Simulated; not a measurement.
# Er2Te6, a composed functional: a self-consistent calculation at fixed positions

Program: an electronic-structure code (development build), plane waves with its own PAW datasets. The cell is strained, with displaced atoms. It was generated, and needn't be a real material.

## Input

Lengths are in Å, energies in eV and positions fractional. Keys for the starting density, mixing and convergence are left out.

```yaml
crystal:
  lattice:
    - [4.305875, 0.013081, 0.012454]
    - [2.114288, -12.790668, -0.065148]
    - [-0.012458, -0.024165, -4.2924]
  atoms:
    - { symbol: Er, position: [0.381433, 0.344989, 0.180886] }
    - { symbol: Er, position: [0.662853, 0.678982, 0.766634] }
    - { symbol: Te, position: [0.163219, 0.59475, 0.238746] }
    - { symbol: Te, position: [0.805749, 0.41838, 0.735075] }
    - { symbol: Te, position: [0.905512, 0.166962, 0.226603] }
    - { symbol: Te, position: [0.148907, 0.852351, 0.732779] }
    - { symbol: Te, position: [0.413488, 0.124589, 0.726222] }
    - { symbol: Te, position: [0.574078, 0.837513, 0.285742] }
kpoints:
  mp_grid: { grid: [4, 2, 4], shift: [0.5, 0.0, 0.5] }
magnetization:
  spin_polarized: false
scf:
  occupations: { method: fermi_dirac }
  lower_state_search: "off"
hamiltonian:
  pseudopotentials: { kind: paw }
  xc: { exchange: rpbe, correlation: pbe }
basis:
  ecutwfc: 420
```

## Result

- Free energy: -66133.3283 eV per cell, -8266.6660 eV per atom (its zero depends on the PAW datasets)
- Energy extrapolated to zero smearing: -66132.7677 eV per cell
- Valence electrons: 140
- k-points at the start of the run: 16
- Spin: not polarised

Electrons near each atom are the smooth valence density's integral over a sphere (radii in Å: Er 1.40, Te 1.40). The spheres may overlap, only waves up to 11 Å⁻¹ are summed, and the values aren't ionic charges.

| Atom | Electrons |
|---|---|
| Er 1 | 19.97 |
| Er 2 | 20.07 |
| Te 3 | 14.14 |
| Te 4 | 14.16 |
| Te 5 | 14.07 |
| Te 6 | 14.17 |
| Te 7 | 13.99 |
| Te 8 | 14.21 |

Long-wave Fourier components of the smooth valence density, as its integral over the cell times exp(-iG·r), in electrons:

| h k l | d, Å | Re | Im |
|---|---|---|---|
| 0 1 0 | 12.796 | -11.5 | 3.93 |
| 0 2 0 | 6.398 | -24.2 | 1.71 |
| 0 0 1 | 4.292 | 4.92 | 1.76 |
| 0 3 0 | 4.266 | -7.09 | -11.4 |
| 1 0 0 | 4.250 | -15.4 | 0.40 |
| 1 1 0 | 4.242 | -8.54 | -6.05 |
| 0 1 1 | 4.083 | -24.3 | -2.52 |
| 0 1 -1 | 4.056 | 10.2 | -11.1 |
| 1 -1 0 | 3.853 | 6.07 | -3.95 |
| 1 2 0 | 3.835 | 19.3 | -13.6 |
| 0 2 1 | 3.583 | 4.06 | 4.41 |
| 0 2 -1 | 3.546 | -10.4 | -3.55 |
| 1 -2 0 | 3.305 | 4.18 | 1.78 |
| 1 3 0 | 3.285 | 0.90 | 15.2 |

This state isn't known to be the ground state.
